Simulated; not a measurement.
# Zn6, a composed functional: a self-consistent calculation at fixed positions

Program: an electronic-structure code (development build), plane waves with its own PAW datasets. The cell is a slab in vacuum. It was generated, and needn't be a real material.

## Input

Lengths are in Å, energies in eV and positions fractional. Keys for the starting density, mixing and convergence are left out.

```yaml
crystal:
  lattice:
    - [2.897093, 0.0, 0.0]
    - [-0.051309, -4.256219, 0.0]
    - [0.0, 0.0, 16.608606]
  atoms:
    - { symbol: Zn, position: [0.002766, 0.765396, 0.062038] }
    - { symbol: Zn, position: [0.005258, 0.293844, 0.191522] }
    - { symbol: Zn, position: [0.028778, 0.824141, 0.316897] }
    - { symbol: Zn, position: [0.492646, 0.25232, 0.069806] }
    - { symbol: Zn, position: [0.505599, 0.796909, 0.192396] }
    - { symbol: Zn, position: [0.543146, 0.313731, 0.324256] }
kpoints:
  mp_grid: { grid: [6, 4, 1], shift: [0.0, 0.5, 0.0] }
magnetization:
  spin_polarized: false
scf:
  occupations: { method: fermi_dirac }
  lower_state_search: "off"
hamiltonian:
  pseudopotentials: { kind: paw }
  xc:
    exchange: { pbe: { weight: 1.0, kappa: 0.86, mu: 0.1705 } }
    correlation: lyp
basis:
  ecutwfc: 420
```

## Result

- Free energy: -19785.9220 eV per cell, -3297.6537 eV per atom (its zero depends on the PAW datasets)
- Energy extrapolated to zero smearing: -19785.8969 eV per cell
- Valence electrons: 72
- k-points at the start of the run: 12
- Spin: not polarised

Electrons near each atom are the smooth valence density's integral over a sphere (radii in Å: Zn 1.40). The spheres may overlap, only waves up to 11 Å⁻¹ are summed, and the values aren't ionic charges.

| Atom | Electrons |
|---|---|
| Zn 1 | 11.36 |
| Zn 2 | 11.62 |
| Zn 3 | 11.41 |
| Zn 4 | 11.42 |
| Zn 5 | 11.63 |
| Zn 6 | 11.34 |

Long-wave Fourier components of the smooth valence density, as its integral over the cell times exp(-iG·r), in electrons:

| h k l | d, Å | Re | Im |
|---|---|---|---|
| 0 0 1 | 16.609 | 19.9 | -52.9 |
| 0 0 2 | 8.304 | -15.9 | -14.2 |
| 0 0 3 | 5.536 | 8.49 | -5.23 |
| 0 1 0 | 4.256 | 1.59 | -0.37 |
| 0 0 4 | 4.152 | -3.41 | -19.0 |
| 0 1 1 | 4.123 | 0.17 | -0.53 |
| 0 1 -1 | 4.123 | 1.26 | 1.63 |
| 0 1 2 | 3.788 | -0.29 | -0.26 |
| 0 1 -2 | 3.788 | -0.16 | 0.59 |
| 0 1 3 | 3.374 | -1.02 | 0.89 |
| 0 1 -3 | 3.374 | 2.17 | 0.75 |
| 0 0 5 | 3.322 | -5.42 | -0.41 |
| 0 1 4 | 2.972 | 0.87 | 2.07 |
| 0 1 -4 | 2.972 | 0.41 | 4.40 |

This state isn't known to be the ground state.
